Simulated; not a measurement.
# Al11N12, PBE: a self-consistent calculation at fixed positions

Program: an electronic-structure code (development build), plane waves with its own PAW datasets. The cell is a crystal's, with a point defect. It was generated, and needn't be a real material.

## Input

Lengths are in Å, energies in eV and positions fractional. Keys for the starting density, mixing and convergence are left out.

```yaml
crystal:
  lattice:
    - [0.0, 4.38794027, 4.38794027]
    - [4.38794027, 0.0, 4.38794027]
    - [6.58191041, 6.58191041, 0.0]
  atoms:
    - { symbol: Al, position: [0.0, 0.0, 0.333333333] }
    - { symbol: Al, position: [0.0, 0.0, 0.666666667] }
    - { symbol: Al, position: [0.0, 0.5, 0.0] }
    - { symbol: Al, position: [0.0, 0.5, 0.333333333] }
    - { symbol: Al, position: [0.0, 0.5, 0.666666667] }
    - { symbol: Al, position: [0.5, 0.0, 0.0] }
    - { symbol: Al, position: [0.5, 0.0, 0.333333333] }
    - { symbol: Al, position: [0.5, 0.0, 0.666666667] }
    - { symbol: Al, position: [0.5, 0.5, 0.0] }
    - { symbol: Al, position: [0.5, 0.5, 0.333333333] }
    - { symbol: Al, position: [0.5, 0.5, 0.666666667] }
    - { symbol: "N", position: [0.125, 0.125, 0.083333333], spin: 0.5 }
    - { symbol: "N", position: [0.125, 0.125, 0.416666667] }
    - { symbol: "N", position: [0.125, 0.125, 0.75], spin: 0.5 }
    - { symbol: "N", position: [0.125, 0.625, 0.083333333], spin: 0.5 }
    - { symbol: "N", position: [0.125, 0.625, 0.416666667] }
    - { symbol: "N", position: [0.125, 0.625, 0.75] }
    - { symbol: "N", position: [0.625, 0.125, 0.083333333], spin: 0.5 }
    - { symbol: "N", position: [0.625, 0.125, 0.416666667] }
    - { symbol: "N", position: [0.625, 0.125, 0.75] }
    - { symbol: "N", position: [0.625, 0.625, 0.083333333] }
    - { symbol: "N", position: [0.625, 0.625, 0.416666667] }
    - { symbol: "N", position: [0.625, 0.625, 0.75] }
kpoints:
  mp_grid: { grid: [4, 4, 3], shift: [0.5, 0.5, 0.0] }
magnetization:
  spin_polarized: true
scf:
  occupations: { method: fermi_dirac, width: 0.0286 }
hamiltonian:
  pseudopotentials: { kind: paw }
  xc: pbe
basis:
  ecutwfc: 420
total_charge: -1
```

## Result

- Free energy: -10536.7847 eV per cell, -458.1211 eV per atom (its zero depends on the PAW datasets)
- Energy extrapolated to zero smearing: -10536.7832 eV per cell
- Valence electrons: 94
- k-points at the start of the run: 16
- Spin: collinear
- Total spin moment of the cell: about 2.0 μB

Electrons near each atom are the smooth valence density's integral over a sphere (radii in Å: Al 1.40, N 1.02). The spheres may overlap, only waves up to 11 Å⁻¹ are summed, and the values aren't ionic charges. The spin moments are the program's own, from other spheres that don't overlap.

| Atom | Electrons | Spin moment, μB |
|---|---|---|
| Al 1 | 3.41 | 0.00 |
| Al 2 | 3.43 | 0.00 |
| Al 3 | 3.40 | 0.00 |
| Al 4 | 3.41 | 0.00 |
| Al 5 | 3.43 | 0.00 |
| Al 6 | 3.40 | 0.00 |
| Al 7 | 3.41 | 0.00 |
| Al 8 | 3.43 | 0.00 |
| Al 9 | 3.40 | 0.00 |
| Al 10 | 3.42 | 0.00 |
| Al 11 | 3.42 | 0.00 |
| N 12 | 4.93 | 0.38 |
| N 13 | 5.17 | 0.03 |
| N 14 | 4.94 | 0.29 |
| N 15 | 4.93 | 0.38 |
| N 16 | 5.18 | 0.01 |
| N 17 | 5.18 | 0.00 |
| N 18 | 4.93 | 0.38 |
| N 19 | 5.18 | 0.01 |
| N 20 | 5.18 | 0.00 |
| N 21 | 5.18 | 0.00 |
| N 22 | 5.18 | 0.00 |
| N 23 | 5.18 | 0.00 |

Long-wave Fourier components of the smooth valence density, as its integral over the cell times exp(-iG·r), in electrons:

| h k l | d, Å | Re | Im |
|---|---|---|---|
| 0 0 1 | 7.600 | -2.16 | 0.04 |
| 1 1 1 | 5.374 | -1.66 | 0.00 |
| 0 1 1 | 5.067 | -1.56 | 0.02 |
| 1 0 1 | 5.067 | -1.56 | 0.02 |
| 0 1 0 | 5.067 | -1.56 | -0.03 |
| 1 0 0 | 5.067 | -1.56 | -0.03 |
| 1 1 2 | 4.388 | -1.30 | 0.03 |
| 1 1 0 | 4.388 | -1.28 | -0.04 |
| 0 0 2 | 3.800 | -1.03 | -0.02 |
| 0 1 2 | 3.687 | -0.90 | 0.04 |
| 1 0 2 | 3.687 | -0.90 | 0.04 |
| 0 1 -1 | 3.687 | -0.93 | -0.01 |
| 1 0 -1 | 3.687 | -0.93 | -0.01 |
| 1 1 3 | 3.103 | -0.56 | 0.02 |

This state isn't known to be the ground state.
